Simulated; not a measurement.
# Ag4Se4K4, r2SCAN: a self-consistent calculation at fixed positions

Program: an electronic-structure code (development build), plane waves with its own PAW datasets. The cell is strained, with displaced atoms. It was generated, and needn't be a real material.

## Input

Lengths are in Å, energies in eV and positions fractional. Keys for the starting density, mixing and convergence are left out.

```yaml
crystal:
  lattice:
    - [9.501731, 0.027917, -0.337277]
    - [0.013959, 4.682948, 0.008792]
    - [-0.283179, 0.014763, 7.558559]
  atoms:
    - { symbol: Ag, position: [0.011591, 0.033575, 0.0154] }
    - { symbol: Ag, position: [0.489784, 0.030226, 0.992986] }
    - { symbol: Ag, position: [0.22803, 0.49268, 0.011511] }
    - { symbol: Ag, position: [0.743457, 0.512251, 0.983694] }
    - { symbol: Se, position: [0.005593, 0.481114, 0.218261] }
    - { symbol: Se, position: [0.498686, 0.515531, 0.205395] }
    - { symbol: Se, position: [0.255593, 0.008306, 0.75868] }
    - { symbol: Se, position: [0.744299, 0.021302, 0.782926] }
    - { symbol: K, position: [0.995189, 0.489918, 0.668226] }
    - { symbol: K, position: [0.497426, 0.511037, 0.681152] }
    - { symbol: K, position: [0.236503, 0.058187, 0.329497] }
    - { symbol: K, position: [0.751512, 0.996124, 0.342833] }
kpoints:
  mp_grid: { grid: [2, 4, 3], shift: [0.0, 0.5, 0.5] }
magnetization:
  spin_polarized: false
scf:
  occupations: { method: fermi_dirac }
  lower_state_search: "off"
hamiltonian:
  pseudopotentials: { kind: paw }
  xc: r2scan
basis:
  ecutwfc: 500
```

## Result

- Free energy: -58507.1082 eV per cell, -4875.5924 eV per atom (its zero depends on the PAW datasets)
- Energy extrapolated to zero smearing: -58507.1081 eV per cell
- Valence electrons: 176
- k-points at the start of the run: 12
- Spin: not polarised

Electrons near each atom are the smooth valence density's integral over a sphere (radii in Å: Ag 1.40, Se 1.40, K 1.40). The spheres may overlap, only waves up to 11 Å⁻¹ are summed, and the values aren't ionic charges.

| Atom | Electrons |
|---|---|
| Ag 1 | 17.96 |
| Ag 2 | 17.95 |
| Ag 3 | 17.94 |
| Ag 4 | 17.93 |
| Se 5 | 15.04 |
| Se 6 | 14.97 |
| Se 7 | 14.97 |
| Se 8 | 14.99 |
| K 9 | 7.82 |
| K 10 | 7.85 |
| K 11 | 7.87 |
| K 12 | 7.82 |

Long-wave Fourier components of the smooth valence density, as the integral over the cell of the density times exp(-iG·r), in electrons:

| h k l | d, Å | Re | Im |
|---|---|---|---|
| 1 0 0 | 9.482 | 1.36 | -2.88 |
| 0 0 1 | 7.544 | 66.2 | 0.72 |
| 1 0 -1 | 6.125 | 3.16 | 4.07 |
| 1 0 1 | 5.704 | -4.26 | -5.43 |
| 2 0 0 | 4.741 | 0.44 | -7.14 |
| 0 1 0 | 4.683 | -0.94 | -10.9 |
| 1 1 0 | 4.209 | -5.54 | -5.60 |
| 1 -1 0 | 4.189 | 1.83 | 2.90 |
| 2 0 -1 | 4.153 | 6.42 | 24.4 |
| 0 1 1 | 3.986 | -3.96 | 22.5 |
| 0 1 -1 | 3.971 | -3.61 | -32.1 |
| 2 0 1 | 3.889 | 1.32 | -35.0 |
| 0 0 2 | 3.772 | -1.42 | -4.93 |
| 1 1 -1 | 3.721 | -2.19 | -1.51 |

This state isn't known to be the ground state.
